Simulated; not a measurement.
# Mn2, PBEsol: a self-consistent calculation at fixed positions

Program: an electronic-structure code (development build), plane waves with its own PAW datasets. The cell is a known structure type with other elements put in, at an estimated volume. It was generated, and needn't be a real material.

## Input

Lengths are in Å, energies in eV and positions fractional. Keys for the starting density, mixing and convergence are left out.

```yaml
crystal:
  lattice:
    - [2.64631834, -0.09031428, -0.08940735]
    - [-1.35047394, 2.350393, 0.17553459]
    - [0.05624517, 0.1376806, 4.1699072]
  atoms:
    - { symbol: Mn, position: [0.341697791, 0.671628253, 0.257065555], spin: 3.63, spin_axis: [0.0, 0.0, 1.0] }
    - { symbol: Mn, position: [0.651465158, 0.356520972, 0.745782883], spin: 3.63, spin_axis: [0.92083, 0.0, -0.38997] }
kpoints:
  mp_grid: { grid: [8, 8, 4], shift: [0.5, 0.5, 0.5] }
magnetization:
  noncollinear: true
  spin_orbit: false
scf:
  occupations: { method: fermi_dirac, width: 0.0616 }
hamiltonian:
  pseudopotentials: { kind: paw }
  xc: pbesol
basis:
  ecutwfc: 420
```

## Result

The moments were held by a constraint that the input above leaves out: spin_locking {"lock_directions": true}.

- Free energy: -7736.8170 eV per cell, -3868.4085 eV per atom (its zero depends on the PAW datasets)
- Energy extrapolated to zero smearing: -7736.7952 eV per cell
- Valence electrons: 30
- k-points at the start of the run: 128
- Spin: spinor wavefunctions
- Total spin moment of the cell: about (1.2, 0.0, 0.8) μB

Electrons near each atom are the smooth valence density's integral over a sphere (radii in Å: Mn 1.40). The spheres may overlap, only waves up to 11 Å⁻¹ are summed, and the values aren't ionic charges. The spin moments are the program's own, under a smooth weight round each atom that overlaps its neighbours', so an atom can show some of a neighbour's spin and they needn't add up to the total.

| Atom | Electrons | Spin moment (x, y, z), μB |
|---|---|---|
| Mn 1 | 14.72 | 0.02, 0.00, 1.27 |
| Mn 2 | 14.72 | 1.17, 0.00, -0.48 |

Long-wave Fourier components of the smooth valence density, as its integral over the cell times exp(-iG·r), in electrons:

| h k l | d, Å | Re | Im |
|---|---|---|---|
| 0 0 1 | 4.155 | -0.87 | 0.01 |
| 1 -1 0 | 2.340 | -6.55 | -0.72 |
| 0 1 0 | 2.297 | -9.28 | 0.82 |
| 1 0 0 | 2.249 | -9.36 | -0.20 |
| 1 -1 -1 | 2.094 | -14.0 | -1.68 |
| 0 1 1 | 2.090 | 13.2 | -1.29 |
| 0 0 2 | 2.078 | -15.3 | 0.28 |
| 1 0 1 | 2.002 | -11.9 | -0.15 |
| 1 -1 1 | 1.988 | 13.7 | 1.39 |
| 1 0 -1 | 1.954 | 12.2 | 0.37 |
| 0 1 -1 | 1.939 | -11.6 | 0.93 |
| 0 1 2 | 1.614 | 5.58 | -0.59 |
| 1 -1 -2 | 1.602 | 5.06 | 0.65 |
| 1 0 2 | 1.548 | 6.72 | 0.02 |
